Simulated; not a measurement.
# P3Ag3Ca3, PBE with spin-orbit coupling: a self-consistent calculation at fixed positions

Program: an electronic-structure code (development build), plane waves with its own PAW datasets. The cell is strained, with displaced atoms. It was generated, and needn't be a real material.

## Input

Lengths are in Å, energies in eV and positions fractional. Keys for the starting density, mixing and convergence are left out.

```yaml
crystal:
  lattice:
    - [6.904686, -0.106517, 0.074625]
    - [-3.544589, 5.744139, -0.064642]
    - [0.044213, -0.018697, 4.093957]
  atoms:
    - { symbol: P, position: [0.320832, 0.663988, 0.992228] }
    - { symbol: P, position: [0.671796, 0.323994, 0.006689] }
    - { symbol: Ag, position: [0.251819, 0.995666, 0.98403] }
    - { symbol: Ag, position: [0.747858, 0.748688, 0.997118] }
    - { symbol: Ag, position: [0.008561, 0.258741, 0.022947] }
    - { symbol: Ca, position: [0.598029, 0.006553, 0.503205] }
    - { symbol: Ca, position: [0.409036, 0.399218, 0.502058] }
    - { symbol: Ca, position: [0.968315, 0.545283, 0.485622] }
    - { symbol: P, position: [0.009248, 0.006334, 0.510569] }
kpoints:
  mp_grid: { grid: [3, 3, 5], shift: [0.0, 0.0, 0.5] }
magnetization:
  noncollinear: true
  spin_orbit: true
scf:
  occupations: { method: fermi_dirac }
hamiltonian:
  pseudopotentials: { kind: paw_fr }
  xc: pbe
basis:
  ecutwfc: 420
```

## Result

- Free energy: -30502.2453 eV per cell, -3389.1384 eV per atom (its zero depends on the PAW datasets)
- Energy extrapolated to zero smearing: -30502.2444 eV per cell
- Valence electrons: 102
- k-points at the start of the run: 23
- Spin: spinor wavefunctions, with every site's spin moment under 0.01 μB

Electrons near each atom are the smooth valence density's integral over a sphere (radii in Å: P 1.39, Ag 1.40, Ca 1.40). The spheres may overlap, only waves up to 11 Å⁻¹ are summed, and the values aren't ionic charges.

| Atom | Electrons |
|---|---|
| P 1 | 4.70 |
| P 2 | 4.76 |
| Ag 3 | 18.25 |
| Ag 4 | 18.20 |
| Ag 5 | 18.33 |
| Ca 6 | 8.65 |
| Ca 7 | 8.66 |
| Ca 8 | 8.69 |
| P 9 | 4.66 |

Long-wave Fourier components of the smooth valence density, as the integral over the cell of the density times exp(-iG·r), in electrons:

| h k l | d, Å | Re | Im |
|---|---|---|---|
| 1 -1 0 | 5.984 | 9.69 | 0.25 |
| 1 0 0 | 5.820 | 11.2 | 0.70 |
| 0 1 0 | 5.689 | 9.52 | -2.68 |
| 0 0 1 | 4.093 | 26.9 | -0.57 |
| 2 -1 0 | 3.450 | -14.2 | 15.2 |
| 1 -1 1 | 3.416 | 15.5 | 0.78 |
| 1 0 1 | 3.369 | 14.3 | -4.53 |
| 1 -2 0 | 3.369 | -13.2 | -16.8 |
| 1 -1 -1 | 3.342 | 9.81 | -0.87 |
| 0 1 -1 | 3.337 | 15.1 | 0.51 |
| 1 0 -1 | 3.327 | 11.6 | 0.59 |
| 0 1 1 | 3.309 | 10.6 | 4.88 |
| 1 1 0 | 3.280 | -16.8 | -17.1 |
| 2 -2 0 | 2.992 | -1.04 | -0.12 |

This state isn't known to be the ground state.
